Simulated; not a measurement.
# Na2Nb2Cl6, PBE: a self-consistent calculation at fixed positions

Program: an electronic-structure code (development build), plane waves with its own PAW datasets. The cell is a known structure type with other elements put in, at an estimated volume. It was generated, and needn't be a real material.

## Input

Lengths are in Å, energies in eV and positions fractional. Keys for the starting density, mixing and convergence are left out.

```yaml
crystal:
  lattice:
    - [6.657454, 0.0, 0.0]
    - [-3.328727, 5.765531, 0.0]
    - [-3.328727, 1.921844, 6.271602]
  atoms:
    - { symbol: Na, position: [0.1449, 0.8551, 0.4347] }
    - { symbol: Na, position: [0.8551, 0.1449, 0.5653] }
    - { symbol: Nb, position: [0.3407, 0.6593, 0.0221] }
    - { symbol: Nb, position: [0.6593, 0.3407, 0.9779] }
    - { symbol: Cl, position: [0.449, 0.9328, 0.2331] }
    - { symbol: Cl, position: [0.0672, 0.2831, 0.2331] }
    - { symbol: Cl, position: [0.7169, 0.551, 0.2331] }
    - { symbol: Cl, position: [0.551, 0.0672, 0.7669] }
    - { symbol: Cl, position: [0.9328, 0.7169, 0.7669] }
    - { symbol: Cl, position: [0.2831, 0.449, 0.7669] }
kpoints:
  mp_grid: { grid: [3, 3, 3], shift: [0.0, 0.0, 0.5] }
magnetization:
  spin_polarized: false
scf:
  occupations: { method: fermi_dirac }
  lower_state_search: "off"
hamiltonian:
  pseudopotentials: { kind: paw }
  xc: pbe
basis:
  ecutwfc: 420
```

## Result

- Free energy: -18564.5786 eV per cell, -1856.4579 eV per atom (its zero depends on the PAW datasets)
- Energy extrapolated to zero smearing: -18564.3995 eV per cell
- Valence electrons: 86
- k-points at the start of the run: 6
- Spin: not polarised

Electrons near each atom are the smooth valence density's integral over a sphere (radii in Å: Na 1.40, Nb 1.40, Cl 1.28). The spheres may overlap, only waves up to 11 Å⁻¹ are summed, and the values aren't ionic charges.

| Atom | Electrons |
|---|---|
| Na 1 | 8.24 |
| Na 2 | 8.24 |
| Nb 3 | 11.20 |
| Nb 4 | 11.20 |
| Cl 5 | 6.28 |
| Cl 6 | 6.28 |
| Cl 7 | 6.28 |
| Cl 8 | 6.28 |
| Cl 9 | 6.28 |
| Cl 10 | 6.28 |

Long-wave Fourier components of the smooth valence density, as its integral over the cell times exp(-iG·r), in electrons:

| h k l | d, Å | Re | Im |
|---|---|---|---|
| 0 0 1 | 6.272 | 10.5 | 0.00 |
| 0 1 0 | 5.513 | -4.30 | 0.00 |
| 1 0 0 | 5.513 | -4.30 | 0.00 |
| 1 -1 -1 | 5.513 | -4.30 | 0.00 |
| 0 1 1 | 4.916 | -15.0 | 0.00 |
| 1 0 -1 | 4.916 | -15.0 | 0.00 |
| 1 -1 0 | 4.916 | -15.0 | 0.00 |
| 0 1 -1 | 3.645 | -21.0 | 0.00 |
| 1 0 1 | 3.645 | -21.0 | 0.00 |
| 1 -1 -2 | 3.645 | -21.0 | 0.00 |
| 1 -2 -1 | 3.329 | 17.3 | 0.00 |
| 2 -1 -1 | 3.329 | 17.3 | 0.00 |
| 1 1 0 | 3.329 | 17.3 | 0.00 |
| 0 1 2 | 3.151 | -4.90 | 0.00 |

This state isn't known to be the ground state.
